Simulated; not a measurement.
# VF3K, LC-ωPBE: a self-consistent calculation at fixed positions

Program: an electronic-structure code (development build), plane waves with its own PAW datasets. The cell matches entry 4344527 of the Crystallography Open Database, at 1.001 times its volume per atom.

## Input

Lengths are in Å, energies in eV and positions fractional. Keys for the starting density, mixing and convergence are left out.

```yaml
crystal:
  lattice:
    - [4.132225, 0.0, 0.0]
    - [0.0, 4.132225, 0.0]
    - [0.0, 0.0, 4.132225]
  atoms:
    - { symbol: V, position: [0.5, 0.5, 0.5], spin: 2.0 }
    - { symbol: F, position: [0.5, 0.5, 0.0], spin: 0.0 }
    - { symbol: F, position: [0.0, 0.5, 0.5], spin: 0.0 }
    - { symbol: F, position: [0.5, 0.0, 0.5], spin: 0.0 }
    - { symbol: K, position: [0.0, 0.0, 0.0], spin: 0.0 }
kpoints:
  mp_grid: { grid: [3, 3, 3], shift: [0, 0, 0] }
magnetization:
  spin_polarized: true
scf:
  occupations: { method: gaussian, width: 0.1972 }
hamiltonian:
  pseudopotentials: { kind: paw }
  xc: lc_wpbe
basis:
  ecutwfc: 420
```

## Result

The hybrid ran on the mesh above. Its free energy and density were then corrected to a 4×4×4 mesh, by adding the change that a PBE run showed between the two meshes.

- Free energy: -6887.3643 eV per cell, -1377.4729 eV per atom (its zero depends on the PAW datasets)
- Valence electrons: 43
- k-points at the start of the run: 4
- Spin: collinear
- Total spin moment of the cell: about 3.0 μB

Electrons near each atom are the smooth valence density's integral over a sphere (radii in Å: V 1.40, F 0.96, K 1.40). The spheres may overlap, only waves up to 11 Å⁻¹ are summed, and the values aren't ionic charges. The spin moments are the program's own, from other spheres that don't overlap.

| Atom | Electrons | Spin moment, μB |
|---|---|---|
| V 1 | 12.33 | 2.26 |
| F 2 | 6.77 | 0.03 |
| F 3 | 6.77 | 0.03 |
| F 4 | 6.77 | 0.03 |
| K 5 | 7.82 | 0.00 |

Long-wave Fourier components of the smooth valence density, as its integral over the cell times exp(-iG·r), in electrons:

| h k l | d, Å | Re | Im |
|---|---|---|---|
| 0 0 1 | 4.132 | -9.86 | 0.00 |
| 0 1 0 | 4.132 | -9.86 | 0.00 |
| 1 0 0 | 4.132 | -9.86 | 0.00 |
| 0 1 1 | 2.922 | 7.69 | 0.00 |
| 0 1 -1 | 2.922 | 7.69 | 0.00 |
| 1 0 1 | 2.922 | 7.69 | 0.00 |
| 1 0 -1 | 2.922 | 7.69 | 0.00 |
| 1 1 0 | 2.922 | 7.69 | 0.00 |
| 1 -1 0 | 2.922 | 7.69 | 0.00 |
| 1 1 1 | 2.386 | 11.1 | 0.00 |
| 1 1 -1 | 2.386 | 11.1 | 0.00 |
| 1 -1 1 | 2.386 | 11.1 | 0.00 |
| 1 -1 -1 | 2.386 | 11.1 | 0.00 |
| 0 0 2 | 2.066 | 21.6 | 0.00 |

This state isn't known to be the ground state. A hybrid can settle in a wrong state on a partly filled d or f shell, so these values are doubtful.
